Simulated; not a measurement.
# Ni4Sb4S4, a composed functional: a self-consistent calculation at fixed positions

Program: an electronic-structure code (development build), plane waves with its own PAW datasets. The cell matches entry 1544687 of the Crystallography Open Database, at 1.017 times its volume per atom.

## Input

Lengths are in Å, energies in eV and positions fractional. Keys for the starting density, mixing and convergence are left out.

```yaml
crystal:
  lattice:
    - [5.91372635, 0.0, 0.0]
    - [0.0, 5.91372635, 0.0]
    - [0.0, 0.0, 5.91372635]
  atoms:
    - { symbol: Ni, position: [0.976, 0.976, 0.976] }
    - { symbol: Ni, position: [0.524, 0.024, 0.476] }
    - { symbol: Ni, position: [0.476, 0.524, 0.024] }
    - { symbol: Ni, position: [0.024, 0.476, 0.524] }
    - { symbol: Sb, position: [0.375, 0.125, 0.875] }
    - { symbol: Sb, position: [0.125, 0.875, 0.375] }
    - { symbol: Sb, position: [0.875, 0.375, 0.125] }
    - { symbol: Sb, position: [0.625, 0.625, 0.625] }
    - { symbol: S, position: [0.39, 0.39, 0.39] }
    - { symbol: S, position: [0.11, 0.61, 0.89] }
    - { symbol: S, position: [0.89, 0.11, 0.61] }
    - { symbol: S, position: [0.61, 0.89, 0.11] }
kpoints:
  mp_grid: { grid: [3, 3, 3], shift: [0.0, 0.0, 0.0] }
magnetization:
  spin_polarized: false
scf:
  occupations: { method: fermi_dirac }
  lower_state_search: "off"
hamiltonian:
  pseudopotentials: { kind: paw }
  xc:
    exchange: { pbe: { weight: 1.0, kappa: 0.464, mu: 0.144 } }
    correlation: lyp
basis:
  ecutwfc: 420
```

## Result

- Free energy: -52401.2414 eV per cell, -4366.7701 eV per atom (its zero depends on the PAW datasets)
- Energy extrapolated to zero smearing: -52401.1367 eV per cell
- Valence electrons: 156
- k-points at the start of the run: 4
- Spin: not polarised

Electrons near each atom are the smooth valence density's integral over a sphere (radii in Å: Ni 1.38, Sb 1.40, S 1.32). The spheres may overlap, only waves up to 11 Å⁻¹ are summed, and the values aren't ionic charges.

| Atom | Electrons |
|---|---|
| Ni 1 | 17.90 |
| Ni 2 | 17.90 |
| Ni 3 | 17.90 |
| Ni 4 | 17.90 |
| Sb 5 | 13.23 |
| Sb 6 | 13.23 |
| Sb 7 | 13.23 |
| Sb 8 | 13.23 |
| S 9 | 5.49 |
| S 10 | 5.49 |
| S 11 | 5.49 |
| S 12 | 5.49 |

Long-wave Fourier components of the smooth valence density, as its integral over the cell times exp(-iG·r), in electrons:

| h k l | d, Å | Re | Im |
|---|---|---|---|
| 0 1 1 | 4.182 | 0.00 | -5.31 |
| 0 1 -1 | 4.182 | 0.00 | -5.31 |
| 1 0 1 | 4.182 | 0.00 | -5.31 |
| 1 0 -1 | 4.182 | 0.00 | 5.31 |
| 1 1 0 | 4.182 | 0.00 | -5.31 |
| 1 -1 0 | 4.182 | 0.00 | -5.31 |
| 1 1 1 | 3.414 | 36.3 | -10.7 |
| 1 1 -1 | 3.414 | 36.3 | 10.7 |
| 1 -1 1 | 3.414 | 36.3 | 10.7 |
| 1 -1 -1 | 3.414 | 36.3 | -10.7 |
| 0 0 2 | 2.957 | 53.7 | 0.00 |
| 0 2 0 | 2.957 | 53.7 | 0.00 |
| 2 0 0 | 2.957 | 53.7 | 0.00 |
| 0 1 2 | 2.645 | 0.00 | 31.0 |

This state isn't known to be the ground state.
